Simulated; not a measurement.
# Sn2Lu2Ag2, PBEsol: a self-consistent calculation at fixed positions

Program: an electronic-structure code (development build), plane waves with its own PAW datasets. The cell is strained, with displaced atoms. It was generated, and needn't be a real material.

## Input

Lengths are in Å, energies in eV and positions fractional. Keys for the starting density, mixing and convergence are left out.

```yaml
crystal:
  lattice:
    - [4.710988, 0.068237, 0.225566]
    - [-2.296399, 3.915058, -0.129282]
    - [0.351951, -0.029727, 7.384717]
  atoms:
    - { symbol: Sn, position: [0.292172, 0.659212, 0.302058] }
    - { symbol: Sn, position: [0.697418, 0.316105, 0.784763] }
    - { symbol: Lu, position: [0.965995, 0.960747, 0.992823] }
    - { symbol: Lu, position: [0.99068, 0.99359, 0.502612] }
    - { symbol: Ag, position: [0.334686, 0.642574, 0.720262] }
    - { symbol: Ag, position: [0.70268, 0.382997, 0.187942] }
kpoints:
  mp_grid: { grid: [5, 5, 3], shift: [0.5, 0.5, 0.0] }
magnetization:
  spin_polarized: false
scf:
  occupations: { method: methfessel_paxton, width: 0.1062 }
  lower_state_search: "off"
hamiltonian:
  pseudopotentials: { kind: paw }
  xc: pbesol
basis:
  ecutwfc: 420
```

## Result

- Free energy: -56169.4451 eV per cell, -9361.5742 eV per atom (its zero depends on the PAW datasets)
- Energy extrapolated to zero smearing: -56169.4451 eV per cell
- Valence electrons: 116
- k-points at the start of the run: 38
- Spin: not polarised

Electrons near each atom are the smooth valence density's integral over a sphere (radii in Å: Sn 1.40, Lu 1.40, Ag 1.40). The spheres may overlap, only waves up to 11 Å⁻¹ are summed, and the values aren't ionic charges.

| Atom | Electrons |
|---|---|
| Sn 1 | 12.43 |
| Sn 2 | 12.48 |
| Lu 3 | 22.84 |
| Lu 4 | 22.84 |
| Ag 5 | 18.23 |
| Ag 6 | 18.23 |

Long-wave Fourier components of the smooth valence density, as the integral over the cell of the density times exp(-iG·r), in electrons:

| h k l | d, Å | Re | Im |
|---|---|---|---|
| 0 0 1 | 7.359 | 2.09 | 2.78 |
| 1 0 0 | 4.089 | 21.3 | 6.62 |
| 1 -1 0 | 3.982 | 13.6 | 0.77 |
| 0 1 0 | 3.948 | 8.87 | 6.50 |
| 1 0 1 | 3.699 | 6.46 | 12.7 |
| 0 0 2 | 3.680 | -1.82 | -4.31 |
| 1 -1 1 | 3.636 | -12.9 | -11.0 |
| 0 1 -1 | 3.494 | 1.81 | -9.31 |
| 0 1 1 | 3.464 | -6.02 | -2.88 |
| 1 0 -1 | 3.462 | -7.42 | 17.5 |
| 1 -1 -1 | 3.382 | 10.9 | -12.5 |
| 1 0 2 | 2.848 | 50.4 | 8.59 |
| 1 -1 2 | 2.827 | 45.1 | -2.27 |
| 0 1 -2 | 2.706 | 53.7 | -3.03 |

This state isn't known to be the ground state.
